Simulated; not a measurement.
# Tl3Y3Mg3, PBE: a self-consistent calculation at fixed positions

Program: an electronic-structure code (development build), plane waves with its own PAW datasets. The cell matches entry 7222790 of the Crystallography Open Database, at 1.029 times its volume per atom.

## Input

Lengths are in Å, energies in eV and positions fractional. Keys for the starting density, mixing and convergence are left out.

```yaml
crystal:
  lattice:
    - [3.788834, 6.562452, 0.0]
    - [-3.788834, 6.562452, 0.0]
    - [0.0, 0.0, 4.643025]
  atoms:
    - { symbol: Tl, position: [0.3333, 0.3334, 0.5] }
    - { symbol: Tl, position: [0.6667, 0.6666, 0.5] }
    - { symbol: "Y", position: [0.5712, 0.4288, 0.0] }
    - { symbol: "Y", position: [0.4288, 0.0, 0.0] }
    - { symbol: "Y", position: [0.0, 0.5712, 0.0] }
    - { symbol: Tl, position: [0.0, 0.0, 0.0] }
    - { symbol: Mg, position: [0.2442, 0.7558, 0.5] }
    - { symbol: Mg, position: [0.7558, 0.0, 0.5] }
    - { symbol: Mg, position: [0.0, 0.2442, 0.5] }
kpoints:
  mp_grid: { grid: [3, 3, 4], shift: [0.0, 0.0, 0.0] }
magnetization:
  spin_polarized: false
scf:
  occupations: { method: fermi_dirac }
  lower_state_search: "off"
hamiltonian:
  pseudopotentials: { kind: paw }
  xc: pbe
basis:
  ecutwfc: 420
```

## Result

- Free energy: -51653.0537 eV per cell, -5739.2282 eV per atom (its zero depends on the PAW datasets)
- Energy extrapolated to zero smearing: -51653.0050 eV per cell
- Valence electrons: 102
- k-points at the start of the run: 12
- Spin: not polarised

Electrons near each atom are the smooth valence density's integral over a sphere (radii in Å: Tl 1.40, Y 1.40, Mg 1.40). The spheres may overlap, only waves up to 11 Å⁻¹ are summed, and the values aren't ionic charges.

| Atom | Electrons |
|---|---|
| Tl 1 | 11.51 |
| Tl 2 | 11.51 |
| Y 3 | 8.78 |
| Y 4 | 8.78 |
| Y 5 | 8.78 |
| Tl 6 | 11.47 |
| Mg 7 | 8.95 |
| Mg 8 | 8.95 |
| Mg 9 | 8.95 |

Long-wave Fourier components of the smooth valence density, as its integral over the cell times exp(-iG·r), in electrons:

| h k l | d, Å | Re | Im |
|---|---|---|---|
| 0 1 0 | 6.562 | 2.37 | 0.00 |
| 1 0 0 | 6.562 | 2.39 | 0.00 |
| 1 1 0 | 6.562 | 2.39 | 0.00 |
| 0 0 1 | 4.643 | -12.0 | 0.00 |
| 0 1 1 | 3.790 | 3.58 | 0.00 |
| 0 1 -1 | 3.790 | 3.58 | 0.00 |
| 1 0 1 | 3.790 | 3.57 | 0.00 |
| 1 0 -1 | 3.790 | 3.57 | 0.00 |
| 1 1 1 | 3.790 | 3.57 | 0.00 |
| 1 1 -1 | 3.790 | 3.57 | 0.00 |
| 1 -1 0 | 3.789 | 11.0 | 4.24 |
| 1 2 0 | 3.789 | 11.0 | 4.24 |
| 2 1 0 | 3.789 | 11.0 | -4.24 |
| 0 2 0 | 3.281 | 5.47 | 0.00 |

This state isn't known to be the ground state.
